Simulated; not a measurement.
# Br6Y2, Hartree-Fock: a self-consistent calculation at fixed positions

Program: an electronic-structure code (development build), plane waves with its own PAW datasets. The cell is a known structure type with other elements put in, at an estimated volume. It was generated, and needn't be a real material.

## Input

Lengths are in Å, energies in eV and positions fractional. Keys for the starting density, mixing and convergence are left out.

```yaml
crystal:
  lattice:
    - [4.005272, 0.0, 0.0]
    - [2.002636, -6.20051, 0.0]
    - [0.0, 0.0, -8.928944]
  atoms:
    - { symbol: Br, position: [0.5864, 0.8272, 0.75] }
    - { symbol: Br, position: [0.4136, 0.1728, 0.25] }
    - { symbol: Br, position: [0.1479, 0.7042, 0.4335] }
    - { symbol: Br, position: [0.8521, 0.2958, 0.9335] }
    - { symbol: Br, position: [0.8521, 0.2958, 0.5665] }
    - { symbol: Br, position: [0.1479, 0.7042, 0.0665] }
    - { symbol: "Y", position: [0.2432, 0.5136, 0.75] }
    - { symbol: "Y", position: [0.7568, 0.4864, 0.25] }
kpoints:
  mp_grid: { grid: [3, 2, 1], shift: [0, 0, 0] }
magnetization:
  spin_polarized: false
scf:
  occupations: { method: cold, width: 0.0338 }
hamiltonian:
  pseudopotentials: { kind: paw }
  xc: hf
basis:
  ecutwfc: 420
```

## Result

The hybrid ran on the mesh above. Its free energy and density were then corrected to a 5×3×2 mesh, by adding the change that a PBE run showed between the two meshes.

- Free energy: -24090.5691 eV per cell, -3011.3211 eV per atom (its zero depends on the PAW datasets)
- Valence electrons: 64
- k-points at the start of the run: 4
- Spin: not polarised

Electrons near each atom are the smooth valence density's integral over a sphere (radii in Å: Br 1.40, Y 1.40). The spheres may overlap, only waves up to 11 Å⁻¹ are summed, and the values aren't ionic charges.

| Atom | Electrons |
|---|---|
| Br 1 | 6.25 |
| Br 2 | 6.25 |
| Br 3 | 6.24 |
| Br 4 | 6.24 |
| Br 5 | 6.24 |
| Br 6 | 6.24 |
| Y 7 | 8.53 |
| Y 8 | 8.53 |

Long-wave Fourier components of the smooth valence density, as the integral over the cell of the density times exp(-iG·r), in electrons:

| h k l | d, Å | Re | Im |
|---|---|---|---|
| 0 1 0 | 6.200 | -18.2 | 0.00 |
| 0 1 1 | 5.093 | -2.55 | 0.00 |
| 0 1 -1 | 5.093 | 2.55 | 0.00 |
| 0 0 2 | 4.465 | -11.0 | 0.00 |
| 1 0 0 | 3.811 | 3.30 | 0.00 |
| 1 1 0 | 3.811 | 3.30 | 0.00 |
| 0 1 2 | 3.623 | 5.70 | 0.00 |
| 0 1 -2 | 3.623 | 5.70 | 0.00 |
| 1 0 1 | 3.505 | 2.99 | 0.00 |
| 1 0 -1 | 3.505 | -2.99 | 0.00 |
| 1 1 1 | 3.505 | -2.99 | 0.00 |
| 1 1 -1 | 3.505 | 2.99 | 0.00 |
| 0 2 0 | 3.100 | -3.16 | 0.00 |
| 0 2 1 | 2.929 | -5.30 | 0.00 |

This state isn't known to be the ground state.
